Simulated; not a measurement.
# Mn2Se2, r2SCAN: a self-consistent calculation at fixed positions

Program: an electronic-structure code (development build), plane waves with its own PAW datasets. The cell is strained, with displaced atoms. It was generated, and needn't be a real material.

## Input

Lengths are in Å, energies in eV and positions fractional. Keys for the starting density, mixing and convergence are left out.

```yaml
crystal:
  lattice:
    - [-2.777412, 0.003601, 2.834218]
    - [2.755424, -0.043488, 2.81223]
    - [-0.047089, 5.23507, -0.039887]
  atoms:
    - { symbol: Mn, position: [0.010686, 0.963212, 0.01483], spin: 4.5 }
    - { symbol: Mn, position: [0.490468, 0.474391, 0.520192], spin: 4.5 }
    - { symbol: Se, position: [0.971132, 0.010339, 0.504519] }
    - { symbol: Se, position: [0.534255, 0.524817, 0.995758] }
kpoints:
  mp_grid: { grid: [5, 5, 4], shift: [0.5, 0.0, 0.5] }
magnetization:
  spin_polarized: true
  magnetic_field: 115.35
scf:
  occupations: { method: fermi_dirac, width: 0.1336 }
hamiltonian:
  pseudopotentials: { kind: paw }
  xc: r2scan
basis:
  ecutwfc: 500
```

## Result

- Free energy: -18767.5311 eV per cell, -4691.8828 eV per atom (its zero depends on the PAW datasets)
- Energy extrapolated to zero smearing: -18767.5182 eV per cell
- Valence electrons: 62
- k-points at the start of the run: 50
- Spin: collinear
- Total spin moment of the cell: about 9.9 μB

Electrons near each atom are the smooth valence density's integral over a sphere (radii in Å: Mn 1.40, Se 1.40). The spheres may overlap, only waves up to 11 Å⁻¹ are summed, and the values aren't ionic charges. The spin moments are the program's own, from other spheres that don't overlap.

| Atom | Electrons | Spin moment, μB |
|---|---|---|
| Mn 1 | 13.88 | 4.42 |
| Mn 2 | 13.86 | 4.38 |
| Se 3 | 15.21 | 0.13 |
| Se 4 | 15.24 | 0.12 |

Long-wave Fourier components of the smooth valence density, as its integral over the cell times exp(-iG·r), in electrons:

| h k l | d, Å | Re | Im |
|---|---|---|---|
| 0 0 1 | 5.234 | 0.05 | 1.21 |
| 1 0 0 | 3.967 | 0.08 | 3.53 |
| 0 1 0 | 3.936 | -0.03 | 1.97 |
| 0 1 -1 | 3.181 | -2.25 | 8.97 |
| 1 0 1 | 3.165 | -1.27 | -2.03 |
| 1 0 -1 | 3.158 | -1.05 | 2.62 |
| 0 1 1 | 3.112 | -1.35 | 4.32 |
| 1 1 0 | 2.823 | 39.7 | 1.23 |
| 1 -1 0 | 2.766 | 39.5 | -1.99 |
| 0 0 2 | 2.617 | 38.2 | -4.17 |
| 1 1 -1 | 2.500 | -0.41 | -5.86 |
| 1 1 1 | 2.469 | -0.50 | -4.20 |
| 1 -1 1 | 2.463 | -0.23 | -3.74 |
| 1 -1 -1 | 2.428 | 0.14 | -5.39 |

This state isn't known to be the ground state.
